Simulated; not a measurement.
# Ba2Mg4Li4Si4, PBE: a self-consistent calculation at fixed positions

Program: an electronic-structure code (development build), plane waves with its own PAW datasets. The cell is disordered. It was generated, and needn't be a real material.

## Input

Lengths are in Å, energies in eV and positions fractional. Keys for the starting density, mixing and convergence are left out.

```yaml
crystal:
  lattice:
    - [7.399573, -1.002335, 0.331275]
    - [-0.388434, 7.679815, -0.529836]
    - [-0.90398, -0.923367, 6.145252]
  atoms:
    - { symbol: Ba, position: [0.680231, 0.091391, 0.13706] }
    - { symbol: Ba, position: [0.014398, 0.457312, 0.994789] }
    - { symbol: Mg, position: [0.261658, 0.646409, 0.484973] }
    - { symbol: Mg, position: [0.632292, 0.639615, 0.009255] }
    - { symbol: Mg, position: [0.165703, 0.079451, 0.893352] }
    - { symbol: Mg, position: [0.414816, 0.387216, 0.216751] }
    - { symbol: Li, position: [0.652728, 0.775354, 0.526092] }
    - { symbol: Li, position: [0.319905, 0.78379, 0.933481] }
    - { symbol: Li, position: [0.279778, 0.023273, 0.30707] }
    - { symbol: Li, position: [0.415374, 0.327767, 0.73659] }
    - { symbol: Si, position: [0.722822, 0.475694, 0.612639] }
    - { symbol: Si, position: [0.438934, 0.988988, 0.670205] }
    - { symbol: Si, position: [0.967896, 0.853814, 0.101949] }
    - { symbol: Si, position: [0.979732, 0.749899, 0.676531] }
kpoints:
  mp_grid: { grid: [3, 3, 3], shift: [0.0, 0.0, 0.0] }
magnetization:
  spin_polarized: false
scf:
  occupations: { method: fermi_dirac }
  lower_state_search: "off"
hamiltonian:
  pseudopotentials: { kind: paw }
  xc: pbe
basis:
  ecutwfc: 420
```

## Result

- Free energy: -22954.2245 eV per cell, -1639.5875 eV per atom (its zero depends on the PAW datasets)
- Energy extrapolated to zero smearing: -22954.1027 eV per cell
- Valence electrons: 88
- k-points at the start of the run: 14
- Spin: not polarised

Electrons near each atom are the smooth valence density's integral over a sphere (radii in Å: Ba 1.40, Mg 1.40, Li 1.40, Si 1.40). The spheres may overlap, only waves up to 11 Å⁻¹ are summed, and the values aren't ionic charges.

| Atom | Electrons |
|---|---|
| Ba 1 | 7.42 |
| Ba 2 | 7.45 |
| Mg 3 | 8.94 |
| Mg 4 | 8.96 |
| Mg 5 | 9.03 |
| Mg 6 | 8.94 |
| Li 7 | 2.70 |
| Li 8 | 2.78 |
| Li 9 | 2.73 |
| Li 10 | 2.71 |
| Si 11 | 3.09 |
| Si 12 | 3.16 |
| Si 13 | 3.20 |
| Si 14 | 3.17 |

Long-wave Fourier components of the smooth valence density, as its integral over the cell times exp(-iG·r), in electrons:

| h k l | d, Å | Re | Im |
|---|---|---|---|
| 0 1 0 | 7.377 | -6.94 | 5.70 |
| 1 0 0 | 7.288 | -8.22 | -9.65 |
| 0 0 1 | 6.098 | 17.0 | -2.72 |
| 1 -1 0 | 5.826 | 6.98 | -3.85 |
| 0 1 -1 | 5.328 | 8.08 | -11.9 |
| 1 0 -1 | 4.988 | 1.51 | -1.44 |
| 1 1 0 | 4.717 | 1.88 | -0.19 |
| 1 0 1 | 4.418 | 6.42 | 14.9 |
| 1 -1 1 | 4.392 | 17.5 | -4.43 |
| 0 1 1 | 4.252 | -1.67 | -2.53 |
| 1 1 -1 | 4.216 | -21.6 | -6.65 |
| 1 -1 -1 | 4.053 | 6.25 | -1.94 |
| 0 2 0 | 3.688 | 6.15 | -10.6 |
| 2 0 0 | 3.644 | -6.82 | -6.89 |

This state isn't known to be the ground state.
